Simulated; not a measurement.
# YW2Ni3O6, r2SCAN: a self-consistent calculation at fixed positions

Program: an electronic-structure code (development build), plane waves with its own PAW datasets. The cell is a known structure type with other elements put in, at an estimated volume. It was generated, and needn't be a real material.

## Input

Lengths are in Å, energies in eV and positions fractional. Keys for the starting density, mixing and convergence are left out.

```yaml
crystal:
  lattice:
    - [3.47925139, 0.0, 0.0]
    - [0.0, 3.47925139, 0.0]
    - [0.0, 0.0, 10.66910507]
  atoms:
    - { symbol: "Y", position: [0.5, 0.5, 0.5] }
    - { symbol: W, position: [0.5, 0.5, 0.1951] }
    - { symbol: W, position: [0.5, 0.5, 0.8049] }
    - { symbol: Ni, position: [0.0, 0.0, 0.0] }
    - { symbol: Ni, position: [0.0, 0.0, 0.3609] }
    - { symbol: Ni, position: [0.0, 0.0, 0.6391] }
    - { symbol: O, position: [0.5, 0.0, 0.3793] }
    - { symbol: O, position: [0.0, 0.5, 0.3793] }
    - { symbol: O, position: [0.5, 0.0, 0.6207] }
    - { symbol: O, position: [0.0, 0.5, 0.6207] }
    - { symbol: O, position: [0.0, 0.0, 0.1521] }
    - { symbol: O, position: [0.0, 0.0, 0.8479] }
kpoints:
  mp_grid: { grid: [5, 5, 2], shift: [0.0, 0.0, 0.5] }
magnetization:
  spin_polarized: false
scf:
  occupations: { method: fermi_dirac }
  lower_state_search: "off"
hamiltonian:
  pseudopotentials: { kind: paw }
  xc: r2scan
basis:
  ecutwfc: 500
```

## Result

- Free energy: -45588.7393 eV per cell, -3799.0616 eV per atom (its zero depends on the PAW datasets)
- Energy extrapolated to zero smearing: -45588.5114 eV per cell
- Valence electrons: 129
- k-points at the start of the run: 6
- Spin: not polarised

Electrons near each atom are the smooth valence density's integral over a sphere (radii in Å: Y 1.40, W 1.40, Ni 1.38, O 0.95). The spheres may overlap, only waves up to 11 Å⁻¹ are summed, and the values aren't ionic charges.

| Atom | Electrons |
|---|---|
| Y 1 | 9.68 |
| W 2 | 11.84 |
| W 3 | 11.84 |
| Ni 4 | 19.25 |
| Ni 5 | 19.91 |
| Ni 6 | 19.91 |
| O 7 | 5.99 |
| O 8 | 5.99 |
| O 9 | 5.99 |
| O 10 | 5.99 |
| O 11 | 5.79 |
| O 12 | 5.79 |

Long-wave Fourier components of the smooth valence density, as its integral over the cell times exp(-iG·r), in electrons:

| h k l | d, Å | Re | Im |
|---|---|---|---|
| 0 0 1 | 10.669 | -16.5 | 0.00 |
| 0 0 2 | 5.335 | -0.41 | 0.00 |
| 0 0 3 | 3.556 | 22.1 | 0.00 |
| 0 1 0 | 3.479 | 29.8 | 0.00 |
| 1 0 0 | 3.479 | 29.8 | 0.00 |
| 0 1 1 | 3.308 | 1.79 | 0.00 |
| 0 1 -1 | 3.308 | 1.79 | 0.00 |
| 1 0 1 | 3.308 | 1.79 | 0.00 |
| 1 0 -1 | 3.308 | 1.79 | 0.00 |
| 0 1 2 | 2.914 | 11.4 | 0.00 |
| 0 1 -2 | 2.914 | 11.4 | 0.00 |
| 1 0 2 | 2.914 | 11.4 | 0.00 |
| 1 0 -2 | 2.914 | 11.4 | 0.00 |
| 0 0 4 | 2.667 | -26.6 | 0.00 |

This state isn't known to be the ground state.
